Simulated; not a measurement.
# Rb2Au2Se2, a composed functional: a self-consistent calculation at fixed positions

Program: an electronic-structure code (development build), plane waves with its own PAW datasets. The cell is a known structure type with other elements put in, at an estimated volume. It was generated, and needn't be a real material.

## Input

Lengths are in Å, energies in eV and positions fractional. Keys for the starting density, mixing and convergence are left out.

```yaml
crystal:
  lattice:
    - [3.391979, 4.148136, 0.0]
    - [3.391979, -4.148136, 0.0]
    - [0.0, 0.0, -6.740018]
  atoms:
    - { symbol: Rb, position: [0.3753, 0.6247, 0.75] }
    - { symbol: Rb, position: [0.6247, 0.3753, 0.25] }
    - { symbol: Au, position: [0.0, 0.0, 0.0] }
    - { symbol: Au, position: [0.0, 0.0, 0.5] }
    - { symbol: Se, position: [0.8, 0.2, 0.75] }
    - { symbol: Se, position: [0.2, 0.8, 0.25] }
kpoints:
  mp_grid: { grid: [2, 2, 2], shift: [0, 0, 0] }
magnetization:
  spin_polarized: false
scf:
  occupations: { method: fermi_dirac }
hamiltonian:
  pseudopotentials: { kind: paw }
  xc:
    exchange: pbe
    correlation: pbe
    exx: { coeff: 0.292, omega: 0.31 }
basis:
  ecutwfc: 420
```

## Result

The hybrid ran on the mesh above. Its free energy and density were then corrected to a 4×4×3 mesh, by adding the change that a PBE run showed between the two meshes.

- Free energy: -43792.1229 eV per cell, -7298.6871 eV per atom (its zero depends on the PAW datasets)
- Valence electrons: 88
- k-points at the start of the run: 6
- Spin: not polarised

Electrons near each atom are the smooth valence density's integral over a sphere (radii in Å: Rb 1.40, Au 1.40, Se 1.40). The spheres may overlap, only waves up to 11 Å⁻¹ are summed, and the values aren't ionic charges.

| Atom | Electrons |
|---|---|
| Rb 1 | 7.47 |
| Rb 2 | 7.47 |
| Au 3 | 18.00 |
| Au 4 | 18.00 |
| Se 5 | 15.30 |
| Se 6 | 15.30 |

Long-wave Fourier components of the smooth valence density, as its integral over the cell times exp(-iG·r), in electrons:

| h k l | d, Å | Re | Im |
|---|---|---|---|
| 0 1 0 | 5.252 | 31.4 | 0.00 |
| 1 0 0 | 5.252 | 31.4 | 0.00 |
| 1 -1 0 | 4.148 | 8.15 | 0.00 |
| 0 1 1 | 4.143 | 16.5 | 0.00 |
| 0 1 -1 | 4.143 | -16.5 | 0.00 |
| 1 0 1 | 4.143 | -16.5 | 0.00 |
| 1 0 -1 | 4.143 | 16.5 | 0.00 |
| 1 -1 1 | 3.533 | -24.0 | 0.00 |
| 1 -1 -1 | 3.533 | 24.0 | 0.00 |
| 1 1 0 | 3.392 | 58.6 | 0.00 |
| 0 0 2 | 3.370 | -7.36 | 0.00 |
| 0 1 2 | 2.836 | 21.4 | 0.00 |
| 0 1 -2 | 2.836 | 21.4 | 0.00 |
| 1 0 2 | 2.836 | 21.4 | 0.00 |

This state isn't known to be the ground state.
